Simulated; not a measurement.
# I2Ba2H2, r2SCAN: a self-consistent calculation at fixed positions

Program: an electronic-structure code (development build), plane waves with its own PAW datasets. The cell matches entry 1534963 of the Crystallography Open Database, at 1.032 times its volume per atom.

## Input

Lengths are in Å, energies in eV and positions fractional. Keys for the starting density, mixing and convergence are left out.

```yaml
crystal:
  lattice:
    - [4.766068, 0.0, 0.0]
    - [0.0, 4.766068, 0.0]
    - [0.0, 0.0, 7.8343]
  atoms:
    - { symbol: I, position: [0.25, 0.25, 0.6578] }
    - { symbol: I, position: [0.75, 0.75, 0.3422] }
    - { symbol: Ba, position: [0.25, 0.25, 0.1767] }
    - { symbol: Ba, position: [0.75, 0.75, 0.8233] }
    - { symbol: H, position: [0.75, 0.25, 0.0] }
    - { symbol: H, position: [0.25, 0.75, 0.0] }
kpoints:
  mp_grid: { grid: [4, 4, 3], shift: [0.5, 0.5, 0.0] }
magnetization:
  spin_polarized: false
scf:
  occupations: { method: fermi_dirac, width: 0.1367 }
  lower_state_search: "off"
hamiltonian:
  pseudopotentials: { kind: paw }
  xc: r2scan
total_charge: -1
basis:
  ecutwfc: 500
```

## Result

- Free energy: -27016.0523 eV per cell, -4502.6754 eV per atom (its zero depends on the PAW datasets)
- Energy extrapolated to zero smearing: -27015.9468 eV per cell
- Valence electrons: 57
- k-points at the start of the run: 6
- Spin: not polarised

Electrons near each atom are the smooth valence density's integral over a sphere (radii in Å: I 1.40, Ba 1.40, H 0.66). The spheres may overlap, only waves up to 11 Å⁻¹ are summed, and the values aren't ionic charges.

| Atom | Electrons |
|---|---|
| I 1 | 15.20 |
| I 2 | 15.20 |
| Ba 3 | 7.40 |
| Ba 4 | 7.40 |
| H 5 | 0.64 |
| H 6 | 0.64 |

Long-wave Fourier components of the smooth valence density, as its integral over the cell times exp(-iG·r), in electrons:

| h k l | d, Å | Re | Im |
|---|---|---|---|
| 0 0 1 | 7.834 | -7.69 | 0.00 |
| 0 1 1 | 4.072 | 11.6 | 0.00 |
| 0 1 -1 | 4.072 | -11.6 | 0.00 |
| 1 0 1 | 4.072 | 11.6 | 0.00 |
| 1 0 -1 | 4.072 | -11.6 | 0.00 |
| 0 0 2 | 3.917 | -14.1 | 0.00 |
| 1 1 0 | 3.370 | -28.7 | 0.00 |
| 1 -1 0 | 3.370 | 28.7 | 0.00 |
| 1 1 1 | 3.096 | 9.89 | 0.00 |
| 1 1 -1 | 3.096 | 9.89 | 0.00 |
| 1 -1 1 | 3.096 | -9.89 | 0.00 |
| 1 -1 -1 | 3.096 | -9.89 | 0.00 |
| 0 1 2 | 3.026 | -24.2 | 0.00 |
| 0 1 -2 | 3.026 | 24.2 | 0.00 |

This state isn't known to be the ground state.
